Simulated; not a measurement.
# Cu2Bi2Ba2Pb4Pt2Si2, PBE: a self-consistent calculation at fixed positions

Program: an electronic-structure code (development build), plane waves with its own PAW datasets. The cell is a stack of two films. It was generated, and needn't be a real material.

## Input

Lengths are in Å, energies in eV and positions fractional. Keys for the starting density, mixing and convergence are left out.

```yaml
crystal:
  lattice:
    - [9.533887, -0.21351, -0.217767]
    - [0.106617, -4.940514, -0.096564]
    - [-0.200792, 0.178304, 8.90632]
  atoms:
    - { symbol: Cu, position: [0.021295, 0.207293, 0.368443] }
    - { symbol: Cu, position: [0.513661, 0.196574, 0.075938] }
    - { symbol: Bi, position: [0.508762, 0.210441, 0.369209] }
    - { symbol: Bi, position: [0.01499, 0.21655, 0.067068] }
    - { symbol: Ba, position: [0.270391, 0.697349, 0.22627] }
    - { symbol: Ba, position: [0.763879, 0.713417, 0.229547] }
    - { symbol: Pb, position: [0.309619, 0.398089, 0.746092] }
    - { symbol: Pb, position: [0.802225, 0.892147, 0.568705] }
    - { symbol: Pb, position: [0.648006, 0.38609, 0.740892] }
    - { symbol: Pb, position: [0.151302, 0.903397, 0.582416] }
    - { symbol: Pt, position: [0.98964, 0.399872, 0.747276] }
    - { symbol: Pt, position: [0.473197, 0.901058, 0.582525] }
    - { symbol: Si, position: [0.969822, 0.906545, 0.917996] }
    - { symbol: Si, position: [0.476579, 0.894379, 0.899426] }
kpoints:
  mp_grid: { grid: [2, 4, 2], shift: [0.0, 0.5, 0.5] }
magnetization:
  spin_polarized: false
scf:
  occupations: { method: fermi_dirac }
  lower_state_search: "off"
hamiltonian:
  pseudopotentials: { kind: paw }
  xc: pbe
basis:
  ecutwfc: 420
```

## Result

- Free energy: -123881.3057 eV per cell, -8848.6647 eV per atom (its zero depends on the PAW datasets)
- Energy extrapolated to zero smearing: -123881.1633 eV per cell
- Valence electrons: 188
- k-points at the start of the run: 8
- Spin: not polarised

Electrons near each atom are the smooth valence density's integral over a sphere (radii in Å: Cu 1.40, Bi 1.40, Ba 1.40, Pb 1.40, Pt 1.40, Si 1.40). The spheres may overlap, only waves up to 11 Å⁻¹ are summed, and the values aren't ionic charges.

| Atom | Electrons |
|---|---|
| Cu 1 | 18.27 |
| Cu 2 | 18.51 |
| Bi 3 | 13.01 |
| Bi 4 | 13.29 |
| Ba 5 | 7.36 |
| Ba 6 | 7.37 |
| Pb 7 | 11.94 |
| Pb 8 | 11.97 |
| Pb 9 | 11.91 |
| Pb 10 | 11.99 |
| Pt 11 | 16.70 |
| Pt 12 | 16.88 |
| Si 13 | 3.71 |
| Si 14 | 3.10 |

Long-wave Fourier components of the smooth valence density, as its integral over the cell times exp(-iG·r), in electrons:

| h k l | d, Å | Re | Im |
|---|---|---|---|
| 1 0 0 | 9.520 | -1.16 | -2.95 |
| 0 0 1 | 8.895 | -23.7 | 11.9 |
| 1 0 -1 | 6.647 | -3.69 | 0.49 |
| 1 0 1 | 6.361 | -1.96 | 2.70 |
| 0 1 0 | 4.934 | 16.6 | -40.7 |
| 2 0 0 | 4.760 | 53.8 | -6.26 |
| 1 1 0 | 4.459 | -10.3 | -5.61 |
| 0 0 2 | 4.447 | -9.83 | -24.1 |
| 0 1 -1 | 4.386 | -8.49 | -1.44 |
| 1 -1 0 | 4.306 | -7.99 | 5.40 |
| 2 0 -1 | 4.276 | 10.3 | 13.0 |
| 0 1 1 | 4.247 | -28.8 | -36.5 |
| 2 0 1 | 4.122 | 2.47 | -13.2 |
| 1 0 -2 | 4.099 | -9.21 | -14.3 |

This state isn't known to be the ground state.
